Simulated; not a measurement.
# Er2Cl2O4H4, r2SCAN: a self-consistent calculation at fixed positions

Program: an electronic-structure code (development build), plane waves with its own PAW datasets. The cell is strained, with displaced atoms. It was generated, and needn't be a real material.

## Input

Lengths are in Å, energies in eV and positions fractional. Keys for the starting density, mixing and convergence are left out.

```yaml
crystal:
  lattice:
    - [6.606612, -0.307637, -0.016522]
    - [-0.17793, 3.62277, 0.122839]
    - [-1.981615, 0.307814, 6.273403]
  atoms:
    - { symbol: Er, position: [0.27702, 0.244494, 0.1065] }
    - { symbol: Er, position: [0.71472, 0.745873, 0.89226] }
    - { symbol: Cl, position: [0.231176, 0.752126, 0.429368] }
    - { symbol: Cl, position: [0.770166, 0.242438, 0.570344] }
    - { symbol: O, position: [0.104281, 0.751855, 0.906122] }
    - { symbol: O, position: [0.894978, 0.248378, 0.091519] }
    - { symbol: H, position: [0.133464, 0.748328, 0.7761] }
    - { symbol: H, position: [0.867036, 0.248323, 0.229503] }
    - { symbol: O, position: [0.547092, 0.74816, 0.157764] }
    - { symbol: O, position: [0.450321, 0.241103, 0.839442] }
    - { symbol: H, position: [0.655536, 0.741258, 0.29779] }
    - { symbol: H, position: [0.345391, 0.249626, 0.699939] }
kpoints:
  mp_grid: { grid: [3, 5, 3], shift: [0.0, 0.0, 0.0] }
magnetization:
  spin_polarized: false
scf:
  occupations: { method: fermi_dirac, width: 0.0136 }
  lower_state_search: standard
hamiltonian:
  pseudopotentials: { kind: paw }
  xc: r2scan
basis:
  ecutwfc: 500
```

## Result

- Free energy: -28711.9545 eV per cell, -2392.6629 eV per atom (its zero depends on the PAW datasets)
- Energy extrapolated to zero smearing: -28711.9299 eV per cell
- Valence electrons: 86
- k-points at the start of the run: 23
- Spin: not polarised

Electrons near each atom are the smooth valence density's integral over a sphere (radii in Å: Er 1.40, Cl 1.28, O 0.95, H 0.66). The spheres may overlap, only waves up to 11 Å⁻¹ are summed, and the values aren't ionic charges.

| Atom | Electrons |
|---|---|
| Er 1 | 19.79 |
| Er 2 | 19.80 |
| Cl 3 | 6.25 |
| Cl 4 | 6.24 |
| O 5 | 5.92 |
| O 6 | 5.87 |
| H 7 | 1.14 |
| H 8 | 1.01 |
| O 9 | 5.86 |
| O 10 | 5.87 |
| H 11 | 1.02 |
| H 12 | 1.05 |

Long-wave Fourier components of the smooth valence density, as the integral over the cell of the density times exp(-iG·r), in electrons:

| h k l | d, Å | Re | Im |
|---|---|---|---|
| 1 0 0 | 6.283 | -7.73 | -0.27 |
| 0 0 1 | 6.258 | 34.8 | 0.23 |
| 1 0 -1 | 5.295 | 13.8 | 0.33 |
| 1 0 1 | 3.890 | -20.6 | -0.70 |
| 0 1 0 | 3.604 | 0.76 | 0.03 |
| 1 -1 0 | 3.226 | 18.8 | -0.08 |
| 2 0 -1 | 3.220 | -15.5 | -1.42 |
| 0 1 1 | 3.219 | -12.6 | -0.22 |
| 1 0 -2 | 3.209 | 20.9 | 0.50 |
| 1 -1 -1 | 3.156 | 17.1 | -0.11 |
| 2 0 0 | 3.141 | -25.1 | -1.24 |
| 0 0 2 | 3.129 | 9.36 | 0.08 |
| 1 1 0 | 3.035 | -18.6 | -1.63 |
| 0 1 -1 | 3.035 | 12.4 | 0.21 |

This state isn't known to be the ground state. Spin polarisation was switched off, and a magnetic state may lie much lower.
